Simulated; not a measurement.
# K4H4, PBE: a self-consistent calculation at fixed positions

Program: an electronic-structure code (development build), plane waves with its own PAW datasets. The cell is strained, with displaced atoms. It was generated, and needn't be a real material.

## Input

Lengths are in Å, energies in eV and positions fractional. Keys for the starting density, mixing and convergence are left out.

```yaml
crystal:
  lattice:
    - [-2.600033, 2.841662, 5.368852]
    - [2.966311, -2.934182, 5.598251]
    - [2.772419, 2.877169, 0.06844]
  atoms:
    - { symbol: K, position: [0.986198, 0.000576, 0.999893] }
    - { symbol: K, position: [0.016713, 0.512589, 0.435883] }
    - { symbol: K, position: [0.503282, 0.999013, 0.509122] }
    - { symbol: K, position: [0.500534, 0.489275, 0.015708] }
    - { symbol: H, position: [0.267458, 0.236752, 0.995823] }
    - { symbol: H, position: [0.295571, 0.75032, 0.505782] }
    - { symbol: H, position: [0.758034, 0.253311, 0.512596] }
    - { symbol: H, position: [0.773966, 0.741293, 0.976292] }
kpoints:
  mp_grid: { grid: [3, 3, 5], shift: [0.5, 0.5, 0.5] }
magnetization:
  spin_polarized: false
scf:
  occupations: { method: methfessel_paxton, width: 0.1099 }
  lower_state_search: "off"
hamiltonian:
  pseudopotentials: { kind: paw }
  xc: pbe
basis:
  ecutwfc: 420
```

## Result

- Free energy: -6216.0160 eV per cell, -777.0020 eV per atom (its zero depends on the PAW datasets)
- Energy extrapolated to zero smearing: -6216.0160 eV per cell
- Valence electrons: 40
- k-points at the start of the run: 23
- Spin: not polarised

Electrons near each atom are the smooth valence density's integral over a sphere (radii in Å: K 1.40, H 0.66). The spheres may overlap, only waves up to 11 Å⁻¹ are summed, and the values aren't ionic charges.

| Atom | Electrons |
|---|---|
| K 1 | 7.84 |
| K 2 | 7.84 |
| K 3 | 7.85 |
| K 4 | 7.85 |
| H 5 | 0.61 |
| H 6 | 0.61 |
| H 7 | 0.61 |
| H 8 | 0.61 |

Long-wave Fourier components of the smooth valence density, as its integral over the cell times exp(-iG·r), in electrons:

| h k l | d, Å | Re | Im |
|---|---|---|---|
| 0 1 0 | 6.652 | 0.05 | 0.11 |
| 1 0 0 | 6.287 | -0.30 | 0.08 |
| 1 1 0 | 5.474 | 0.04 | 2.20 |
| 1 -1 0 | 4.003 | -0.03 | 0.36 |
| 0 0 1 | 3.991 | 0.47 | -2.38 |
| 1 0 1 | 3.450 | 0.34 | -1.06 |
| 0 1 -1 | 3.437 | -0.43 | -3.93 |
| 0 1 1 | 3.407 | -0.32 | 2.21 |
| 1 2 0 | 3.397 | -0.08 | -1.73 |
| 0 2 0 | 3.326 | 18.2 | -0.32 |
| 1 0 -1 | 3.294 | 1.10 | 2.74 |
| 1 1 1 | 3.282 | 18.0 | 1.43 |
| 2 1 0 | 3.249 | -0.33 | 2.08 |
| 1 1 -1 | 3.170 | 16.8 | -0.95 |

This state isn't known to be the ground state.
